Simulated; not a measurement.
# S2KCr, a composed functional: a self-consistent calculation at fixed positions

Program: an electronic-structure code (development build), plane waves with its own PAW datasets. The cell is strained, with displaced atoms. It was generated, and needn't be a real material.

## Input

Lengths are in Å, energies in eV and positions fractional. Keys for the starting density, mixing and convergence are left out.

```yaml
crystal:
  lattice:
    - [3.677347, 0.004644, -0.008207]
    - [-1.834651, 3.165211, 0.00453]
    - [-0.018681, -2.110726, 7.181189]
  atoms:
    - { symbol: S, position: [0.325675, 0.539108, 0.812101] }
    - { symbol: S, position: [0.764529, 0.455321, 0.166887] }
    - { symbol: K, position: [0.517665, 0.057157, 0.516408] }
    - { symbol: Cr, position: [0.046424, 0.027456, 0.992335], spin: 3.0 }
kpoints:
  mp_grid: { grid: [3, 4, 2], shift: [0, 0, 0] }
magnetization:
  spin_polarized: true
scf:
  occupations: { method: fermi_dirac }
hamiltonian:
  pseudopotentials: { kind: paw }
  xc:
    exchange: pbe
    correlation: pbe
    exx: { coeff: 0.405, omega: 0.334 }
basis:
  ecutwfc: 420
```

## Result

The hybrid ran on the mesh above. Its free energy and density were then corrected to a 6×6×3 mesh, by adding the change that a PBE run showed between the two meshes.

- Free energy: -6726.1413 eV per cell, -1681.5353 eV per atom (its zero depends on the PAW datasets)
- Valence electrons: 35
- k-points at the start of the run: 14
- Spin: collinear
- Total spin moment of the cell: about 3.0 μB

Electrons near each atom are the smooth valence density's integral over a sphere (radii in Å: S 1.32, K 1.40, Cr 1.40). The spheres may overlap, only waves up to 11 Å⁻¹ are summed, and the values aren't ionic charges. The spin moments are the program's own, from other spheres that don't overlap.

| Atom | Electrons | Spin moment, μB |
|---|---|---|
| S 1 | 5.47 | -0.10 |
| S 2 | 5.43 | -0.12 |
| K 3 | 7.89 | 0.00 |
| Cr 4 | 13.14 | 2.94 |

Long-wave Fourier components of the smooth valence density, as its integral over the cell times exp(-iG·r), in electrons:

| h k l | d, Å | Re | Im |
|---|---|---|---|
| 0 0 1 | 7.181 | 9.65 | 1.73 |
| 0 0 2 | 3.591 | 11.6 | -0.77 |
| 1 0 0 | 3.148 | 2.84 | -1.87 |
| 1 -1 0 | 3.145 | 3.98 | -2.30 |
| 0 1 -1 | 3.134 | 3.10 | -0.68 |
| 1 0 -1 | 3.056 | 8.95 | -1.33 |
| 1 -1 1 | 3.044 | 9.43 | 1.28 |
| 0 1 0 | 3.039 | 8.69 | -3.52 |
| 1 -1 -1 | 2.741 | 16.6 | -1.26 |
| 1 0 1 | 2.736 | 16.5 | -3.85 |
| 0 1 -2 | 2.730 | 16.5 | -3.43 |
| 1 0 -2 | 2.565 | 1.12 | -2.52 |
| 0 1 1 | 2.553 | 1.92 | 0.62 |
| 1 -1 2 | 2.552 | 1.23 | 0.10 |

This state isn't known to be the ground state.
